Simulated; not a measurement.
# DyS, r2SCAN: a self-consistent calculation at fixed positions

Program: an electronic-structure code (development build), plane waves with its own PAW datasets. The cell is a known structure type with other elements put in, then strained and with its atoms displaced. It was generated, and needn't be a real material.

## Input

Lengths are in Å, energies in eV and positions fractional. Keys for the starting density, mixing and convergence are left out.

```yaml
crystal:
  lattice:
    - [0.153522, 2.740908, 2.708205]
    - [2.833004, 0.065228, 2.7965]
    - [2.85856, 2.854759, 0.039672]
  atoms:
    - { symbol: Dy, position: [0.039875, 0.969038, 0.041124], spin: 6.0 }
    - { symbol: S, position: [0.496349, 0.493414, 0.581206] }
kpoints:
  mp_grid: { grid: [6, 6, 6], shift: [0.0, 0.5, 0.5] }
magnetization:
  spin_polarized: true
scf:
  occupations: { method: fermi_dirac }
  lower_state_search: "off"
hamiltonian:
  pseudopotentials: { kind: paw }
  xc: r2scan
basis:
  ecutwfc: 500
```

## Result

- Free energy: -11528.6995 eV per cell, -5764.3498 eV per atom (its zero depends on the PAW datasets)
- Valence electrons: 26
- Spin: collinear
- Total spin moment of the cell: about 4.4 μB

Electrons near each atom are the smooth valence density's integral over a sphere (radii in Å: Dy 1.40, S 1.32). The spheres may overlap, only waves up to 11 Å⁻¹ are summed, and the values aren't ionic charges. The spin moments are the program's own, from other spheres that don't overlap.

| Atom | Electrons | Spin moment, μB |
|---|---|---|
| Dy 1 | 17.96 | 4.46 |
| S 2 | 5.57 | -0.03 |

Long-wave Fourier components of the smooth valence density, as the integral over the cell of the density times exp(-iG·r), in electrons:

| h k l | d, Å | Re | Im |
|---|---|---|---|
| 1 1 1 | 3.279 | 9.99 | -2.81 |
| 0 0 1 | 3.217 | 10.2 | -1.91 |
| 0 1 0 | 3.179 | 9.97 | 2.43 |
| 1 0 0 | 3.045 | 9.65 | -3.25 |
| 0 1 1 | 2.762 | 13.9 | -1.81 |
| 1 0 1 | 2.760 | 12.4 | -6.88 |
| 1 1 0 | 2.730 | 14.0 | -0.51 |
| 1 1 2 | 2.020 | 7.84 | -5.44 |
| 1 2 1 | 1.989 | 9.24 | -1.34 |
| 0 1 -1 | 1.961 | 8.20 | 4.08 |
| 2 1 1 | 1.922 | 7.53 | -4.67 |
| 1 0 -1 | 1.897 | 8.59 | 0.38 |
| 1 -1 0 | 1.892 | 7.86 | -3.47 |
| 1 2 2 | 1.714 | 6.37 | -2.42 |

This state isn't known to be the ground state. An open f shell has many self-consistent states, and a run often ends in a higher one.
